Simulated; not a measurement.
# Ge2Zn2Na4, PBE0: a self-consistent calculation at fixed positions

Program: an electronic-structure code (development build), plane waves with its own PAW datasets. The cell is strained, with displaced atoms. It was generated, and needn't be a real material.

## Input

Lengths are in Å, energies in eV and positions fractional. Keys for the starting density, mixing and convergence are left out.

```yaml
crystal:
  lattice:
    - [4.540211, 3.655791, 0.006758]
    - [4.587889, -3.714858, 0.009008]
    - [-0.009434, 0.001668, -5.404061]
  atoms:
    - { symbol: Ge, position: [0.773513, 0.223511, 0.762332] }
    - { symbol: Ge, position: [0.232156, 0.780017, 0.243089] }
    - { symbol: Zn, position: [0.489402, 0.49835, 0.003648] }
    - { symbol: Zn, position: [0.495922, 0.501285, 0.50174] }
    - { symbol: Na, position: [0.329533, 0.030737, 0.745437] }
    - { symbol: Na, position: [0.680166, 0.976054, 0.249658] }
    - { symbol: Na, position: [0.040305, 0.309681, 0.245808] }
    - { symbol: Na, position: [0.963228, 0.685721, 0.762987] }
kpoints:
  mp_grid: { grid: [2, 2, 2], shift: [0, 0, 0] }
magnetization:
  spin_polarized: false
scf:
  occupations: { method: fermi_dirac }
hamiltonian:
  pseudopotentials: { kind: paw }
  xc: pbe0
basis:
  ecutwfc: 420
```

## Result

The hybrid ran on the mesh above. Its free energy and density were then corrected to a 3×3×4 mesh, by adding the change that a PBE run showed between the two meshes.

- Free energy: -21177.5687 eV per cell, -2647.1961 eV per atom (its zero depends on the PAW datasets)
- Valence electrons: 88
- k-points at the start of the run: 8
- Spin: not polarised

Electrons near each atom are the smooth valence density's integral over a sphere (radii in Å: Ge 1.40, Zn 1.40, Na 1.40). The spheres may overlap, only waves up to 11 Å⁻¹ are summed, and the values aren't ionic charges.

| Atom | Electrons |
|---|---|
| Ge 1 | 12.92 |
| Ge 2 | 12.95 |
| Zn 3 | 11.32 |
| Zn 4 | 11.26 |
| Na 5 | 8.27 |
| Na 6 | 8.28 |
| Na 7 | 8.27 |
| Na 8 | 8.26 |

Long-wave Fourier components of the smooth valence density, as its integral over the cell times exp(-iG·r), in electrons:

| h k l | d, Å | Re | Im |
|---|---|---|---|
| 0 1 0 | 5.771 | -7.21 | -0.50 |
| 1 0 0 | 5.698 | -9.76 | -0.98 |
| 0 0 1 | 5.404 | 2.14 | -0.18 |
| 1 1 0 | 4.564 | 25.6 | 0.72 |
| 0 1 -1 | 3.950 | -11.2 | 0.23 |
| 0 1 1 | 3.939 | 10.7 | -0.52 |
| 1 0 -1 | 3.925 | 13.6 | 0.14 |
| 1 0 1 | 3.918 | -11.5 | 0.39 |
| 1 -1 0 | 3.685 | -8.51 | 1.07 |
| 1 1 -1 | 3.493 | 1.97 | 1.71 |
| 1 1 1 | 3.481 | -0.16 | 0.28 |
| 1 -1 1 | 3.045 | 19.0 | -0.36 |
| 1 -1 -1 | 3.044 | -21.4 | 0.62 |
| 0 2 0 | 2.885 | 1.87 | -0.37 |

This state isn't known to be the ground state.
